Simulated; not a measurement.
# Cl2Au2N2H10, r2SCAN: a self-consistent calculation at fixed positions

Program: an electronic-structure code (development build), plane waves with its own PAW datasets. The cell is a known structure type with other elements put in, at an estimated volume. It was generated, and needn't be a real material.

## Input

Lengths are in Å, energies in eV and positions fractional. Keys for the starting density, mixing and convergence are left out.

```yaml
crystal:
  lattice:
    - [3.55846, 3.144454, 0.0]
    - [3.55846, -3.144454, 0.0]
    - [0.0, 0.0, -8.803517]
  atoms:
    - { symbol: Cl, position: [0.65433, 0.34567, 0.15496] }
    - { symbol: Cl, position: [0.34567, 0.65433, 0.65496] }
    - { symbol: Au, position: [0.8555, 0.1445, 0.9748] }
    - { symbol: Au, position: [0.1445, 0.8555, 0.4748] }
    - { symbol: "N", position: [0.1028, 0.8972, 0.0465] }
    - { symbol: "N", position: [0.8972, 0.1028, 0.5465] }
    - { symbol: H, position: [0.97, 0.316, 0.908] }
    - { symbol: H, position: [0.03, 0.684, 0.408] }
    - { symbol: H, position: [0.684, 0.03, 0.908] }
    - { symbol: H, position: [0.316, 0.97, 0.408] }
    - { symbol: H, position: [0.212899, 0.787101, 0.951919] }
    - { symbol: H, position: [0.787101, 0.212899, 0.451919] }
    - { symbol: H, position: [0.011496, 0.7436, 0.116048] }
    - { symbol: H, position: [0.988504, 0.2564, 0.616048] }
    - { symbol: H, position: [0.2564, 0.988504, 0.116048] }
    - { symbol: H, position: [0.7436, 0.011496, 0.616048] }
kpoints:
  mp_grid: { grid: [4, 4, 2], shift: [0.5, 0.5, 0.5] }
magnetization:
  spin_polarized: false
scf:
  occupations: { method: fermi_dirac }
  lower_state_search: "off"
hamiltonian:
  pseudopotentials: { kind: paw }
  xc: r2scan
basis:
  ecutwfc: 500
```

## Result

- Free energy: -29397.2965 eV per cell, -1837.3310 eV per atom (its zero depends on the PAW datasets)
- Energy extrapolated to zero smearing: -29397.1780 eV per cell
- Valence electrons: 72
- k-points at the start of the run: 6
- Spin: not polarised

Electrons near each atom are the smooth valence density's integral over a sphere (radii in Å: Cl 1.28, Au 1.40, N 1.02, H 0.66). The spheres may overlap, only waves up to 11 Å⁻¹ are summed, and the values aren't ionic charges.

| Atom | Electrons |
|---|---|
| Cl 1 | 6.60 |
| Cl 2 | 6.60 |
| Au 3 | 19.94 |
| Au 4 | 19.94 |
| N 5 | 5.86 |
| N 6 | 5.86 |
| H 7 | 1.34 |
| H 8 | 1.34 |
| H 9 | 1.34 |
| H 10 | 1.34 |
| H 11 | 0.84 |
| H 12 | 0.84 |
| H 13 | 0.83 |
| H 14 | 0.83 |
| H 15 | 0.83 |
| H 16 | 0.83 |

Long-wave Fourier components of the smooth valence density, as its integral over the cell times exp(-iG·r), in electrons:

| h k l | d, Å | Re | Im |
|---|---|---|---|
| 1 0 0 | 4.713 | 22.2 | 0.00 |
| 0 1 0 | 4.713 | 22.2 | 0.00 |
| 0 0 2 | 4.402 | 33.8 | -3.43 |
| 0 1 1 | 4.155 | 0.06 | -21.4 |
| 0 1 -1 | 4.155 | -0.06 | -21.4 |
| 1 0 1 | 4.155 | -0.06 | 21.4 |
| 1 0 -1 | 4.155 | 0.06 | 21.4 |
| 1 1 0 | 3.558 | 43.8 | 0.00 |
| 0 1 2 | 3.217 | 21.3 | 5.59 |
| 0 1 -2 | 3.217 | 21.3 | -5.59 |
| 1 0 2 | 3.217 | 21.3 | 5.59 |
| 1 0 -2 | 3.217 | 21.3 | -5.59 |
| 1 -1 0 | 3.144 | -9.43 | 0.00 |
| 1 -1 1 | 2.961 | -13.2 | 11.7 |

This state isn't known to be the ground state.
